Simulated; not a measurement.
# Hg2Sn2Cu4S8, PBE: a self-consistent calculation at fixed positions

Program: an electronic-structure code (development build), plane waves with its own PAW datasets. The cell is a slab in vacuum. It was generated, and needn't be a real material.

## Input

Lengths are in Å, energies in eV and positions fractional. Keys for the starting density, mixing and convergence are left out.

```yaml
crystal:
  lattice:
    - [6.533978, 0.0, 0.0]
    - [2.256572, 4.945003, 0.0]
    - [0.0, 0.0, 22.297854]
  atoms:
    - { symbol: Hg, position: [0.055985, 0.960273, 0.042575] }
    - { symbol: Hg, position: [0.486221, 0.676635, 0.248039] }
    - { symbol: Sn, position: [0.296518, 0.333847, 0.145887] }
    - { symbol: Sn, position: [0.700603, 0.077736, 0.353425] }
    - { symbol: Cu, position: [0.909478, 0.025322, 0.203234], spin: 1.0 }
    - { symbol: Cu, position: [0.360104, 0.772341, 0.424274], spin: 1.0 }
    - { symbol: Cu, position: [0.667567, 0.646314, 0.090646], spin: 1.0 }
    - { symbol: Cu, position: [0.100819, 0.385088, 0.299411], spin: 1.0 }
    - { symbol: S, position: [0.616185, 0.416741, 0.177773] }
    - { symbol: S, position: [0.022265, 0.170905, 0.378752] }
    - { symbol: S, position: [0.717061, 0.38546, 0.010257] }
    - { symbol: S, position: [0.173949, 0.1281, 0.221527] }
    - { symbol: S, position: [0.404029, 0.035728, 0.06242] }
    - { symbol: S, position: [0.821036, 0.810602, 0.284884] }
    - { symbol: S, position: [0.979685, 0.711918, 0.130078] }
    - { symbol: S, position: [0.410203, 0.479984, 0.347098] }
kpoints:
  mp_grid: { grid: [3, 4, 1], shift: [0.0, 0.5, 0.0] }
magnetization:
  spin_polarized: true
scf:
  occupations: { method: fermi_dirac }
hamiltonian:
  pseudopotentials: { kind: paw }
  xc: pbe
basis:
  ecutwfc: 420
```

## Result

- Free energy: -73388.7693 eV per cell, -4586.7981 eV per atom (its zero depends on the PAW datasets)
- Energy extrapolated to zero smearing: -73388.6752 eV per cell
- Valence electrons: 192
- k-points at the start of the run: 6
- Spin: collinear
- Total spin moment of the cell: about 0.3 μB

Electrons near each atom are the smooth valence density's integral over a sphere (radii in Å: Hg 1.40, Sn 1.40, Cu 1.40, S 1.32). The spheres may overlap, only waves up to 11 Å⁻¹ are summed, and the values aren't ionic charges. The spin moments are the program's own, from other spheres that don't overlap.

| Atom | Electrons | Spin moment, μB |
|---|---|---|
| Hg 1 | 18.56 | 0.00 |
| Hg 2 | 18.98 | 0.00 |
| Sn 3 | 12.60 | 0.00 |
| Sn 4 | 12.83 | 0.00 |
| Cu 5 | 19.03 | 0.00 |
| Cu 6 | 18.15 | 0.00 |
| Cu 7 | 18.79 | 0.07 |
| Cu 8 | 18.78 | 0.00 |
| S 9 | 5.92 | 0.01 |
| S 10 | 5.32 | 0.00 |
| S 11 | 5.15 | 0.15 |
| S 12 | 5.76 | 0.00 |
| S 13 | 5.40 | 0.01 |
| S 14 | 5.77 | 0.00 |
| S 15 | 5.56 | 0.01 |
| S 16 | 5.51 | 0.00 |

Long-wave Fourier components of the smooth valence density, as its integral over the cell times exp(-iG·r), in electrons:

| h k l | d, Å | Re | Im |
|---|---|---|---|
| 0 0 1 | 22.298 | 28.4 | -135 |
| 0 0 2 | 11.149 | -27.9 | -14.8 |
| 0 0 3 | 7.433 | 14.8 | -22.5 |
| 1 0 0 | 5.944 | 2.50 | -3.91 |
| 1 0 1 | 5.744 | 11.9 | 13.4 |
| 1 0 -1 | 5.744 | 15.6 | 18.0 |
| 0 0 4 | 5.574 | -2.28 | -15.4 |
| 1 0 2 | 5.245 | 7.97 | -9.64 |
| 1 0 -2 | 5.245 | -18.3 | 4.25 |
| 0 1 0 | 4.945 | 7.45 | 14.9 |
| 1 1 0 | 4.942 | 25.5 | -23.3 |
| 0 1 1 | 4.828 | 7.63 | 0.89 |
| 0 1 -1 | 4.828 | -0.76 | -0.16 |
| 1 1 1 | 4.825 | -6.86 | -14.6 |

This state isn't known to be the ground state.
